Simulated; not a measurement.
# F24K4N4Br, r2SCAN: a self-consistent calculation at fixed positions

Program: an electronic-structure code (development build), plane waves with its own PAW datasets. The cell is a crystal's, with a point defect. It was generated, and needn't be a real material.

## Input

Lengths are in Å, energies in eV and positions fractional. Keys for the starting density, mixing and convergence are left out.

```yaml
crystal:
  lattice:
    - [10.101227, -0.181197, -0.065534]
    - [-0.090598, 5.190759, -0.016898]
    - [4.987041, -0.123383, 9.905528]
  atoms:
    - { symbol: F, position: [0.079047, 0.130448, 0.115219] }
    - { symbol: F, position: [0.585635, 0.142552, 0.108782] }
    - { symbol: F, position: [0.107067, 0.712478, 0.893761] }
    - { symbol: F, position: [0.620727, 0.715316, 0.896696] }
    - { symbol: F, position: [0.301999, 0.858665, 0.121628] }
    - { symbol: F, position: [0.799538, 0.862416, 0.106804] }
    - { symbol: F, position: [0.491526, 0.266553, 0.884373] }
    - { symbol: F, position: [0.98409, 0.290849, 0.886705] }
    - { symbol: F, position: [0.053822, 0.119141, 0.607601] }
    - { symbol: F, position: [0.554832, 0.146449, 0.616055] }
    - { symbol: F, position: [0.240402, 0.738189, 0.383155] }
    - { symbol: F, position: [0.742254, 0.70842, 0.381506] }
    - { symbol: F, position: [0.326063, 0.883758, 0.611448] }
    - { symbol: F, position: [0.834374, 0.869123, 0.610404] }
    - { symbol: F, position: [0.370849, 0.282626, 0.386588] }
    - { symbol: F, position: [0.871399, 0.26669, 0.393574] }
    - { symbol: F, position: [0.021172, 0.702202, 0.250712] }
    - { symbol: F, position: [0.51685, 0.718271, 0.253209] }
    - { symbol: F, position: [0.481767, 0.717798, 0.74864] }
    - { symbol: F, position: [0.988705, 0.707574, 0.749764] }
    - { symbol: F, position: [0.228725, 0.287816, 0.255662] }
    - { symbol: F, position: [0.720242, 0.271327, 0.257952] }
    - { symbol: F, position: [0.270638, 0.278664, 0.755194] }
    - { symbol: F, position: [0.772277, 0.285525, 0.740743] }
    - { symbol: K, position: [0.250429, 0.507198, 0.001083] }
    - { symbol: K, position: [0.746758, 0.501479, 0.999075] }
    - { symbol: K, position: [0.98829, 0.486953, 0.499598] }
    - { symbol: K, position: [0.509024, 0.517324, 0.490962] }
    - { symbol: "N", position: [0.380056, 0.993642, 0.254026] }
    - { symbol: "N", position: [0.865201, 0.987888, 0.24992] }
    - { symbol: "N", position: [0.124639, 0.007666, 0.757836] }
    - { symbol: "N", position: [0.62652, 0.011382, 0.756545] }
    - { symbol: Br, position: [0.88194, 0.005013, 0.732055] }
kpoints:
  mp_grid: { grid: [2, 4, 2], shift: [0.0, 0.0, 0.0] }
magnetization:
  spin_polarized: false
scf:
  occupations: { method: fermi_dirac }
  lower_state_search: "off"
hamiltonian:
  pseudopotentials: { kind: paw }
  xc: r2scan
total_charge: 1
basis:
  ecutwfc: 500
```

## Result

- Free energy: -29866.4911 eV per cell, -905.0452 eV per atom (its zero depends on the PAW datasets)
- Energy extrapolated to zero smearing: -29865.9691 eV per cell
- Valence electrons: 230
- k-points at the start of the run: 12
- Spin: not polarised

Electrons near each atom are the smooth valence density's integral over a sphere (radii in Å: F 0.96, K 1.40, N 1.02, Br 1.40). The spheres may overlap, only waves up to 11 Å⁻¹ are summed, and the values aren't ionic charges.

| Atom | Electrons |
|---|---|
| F 1 | 6.41 |
| F 2 | 6.44 |
| F 3 | 6.42 |
| F 4 | 6.49 |
| F 5 | 6.42 |
| F 6 | 6.45 |
| F 7 | 6.42 |
| F 8 | 6.48 |
| F 9 | 6.66 |
| F 10 | 6.41 |
| F 11 | 6.45 |
| F 12 | 6.46 |
| F 13 | 6.42 |
| F 14 | 6.68 |
| F 15 | 6.43 |
| F 16 | 6.48 |
| F 17 | 6.39 |
| F 18 | 6.41 |
| F 19 | 6.41 |
| F 20 | 6.59 |
| F 21 | 6.39 |
| F 22 | 6.39 |
| F 23 | 6.41 |
| F 24 | 6.66 |
| K 25 | 7.85 |
| K 26 | 7.91 |
| K 27 | 7.89 |
| K 28 | 7.87 |
| N 29 | 3.76 |
| N 30 | 3.74 |
| N 31 | 3.86 |
| N 32 | 3.90 |
| Br 33 | 7.07 |

Long-wave Fourier components of the smooth valence density, as its integral over the cell times exp(-iG·r), in electrons:

| h k l | d, Å | Re | Im |
|---|---|---|---|
| 0 0 1 | 9.938 | -0.91 | 4.46 |
| 1 0 0 | 9.049 | 4.16 | 5.60 |
| 1 0 1 | 8.954 | -5.15 | 4.87 |
| 1 0 -1 | 5.572 | 3.13 | -5.08 |
| 1 0 2 | 5.506 | -0.98 | -1.58 |
| 0 1 0 | 5.188 | 6.37 | -0.27 |
| 2 0 1 | 5.048 | -3.06 | -0.36 |
| 0 0 2 | 4.969 | -26.6 | 1.95 |
| 0 1 -1 | 4.612 | -4.38 | -2.67 |
| 0 1 1 | 4.586 | 0.63 | 6.42 |
| 1 -1 1 | 4.558 | -1.47 | 2.85 |
| 1 -1 0 | 4.558 | 0.95 | 0.77 |
| 2 0 0 | 4.524 | 0.91 | 2.63 |
| 2 0 2 | 4.477 | 0.45 | -1.58 |

This state isn't known to be the ground state.
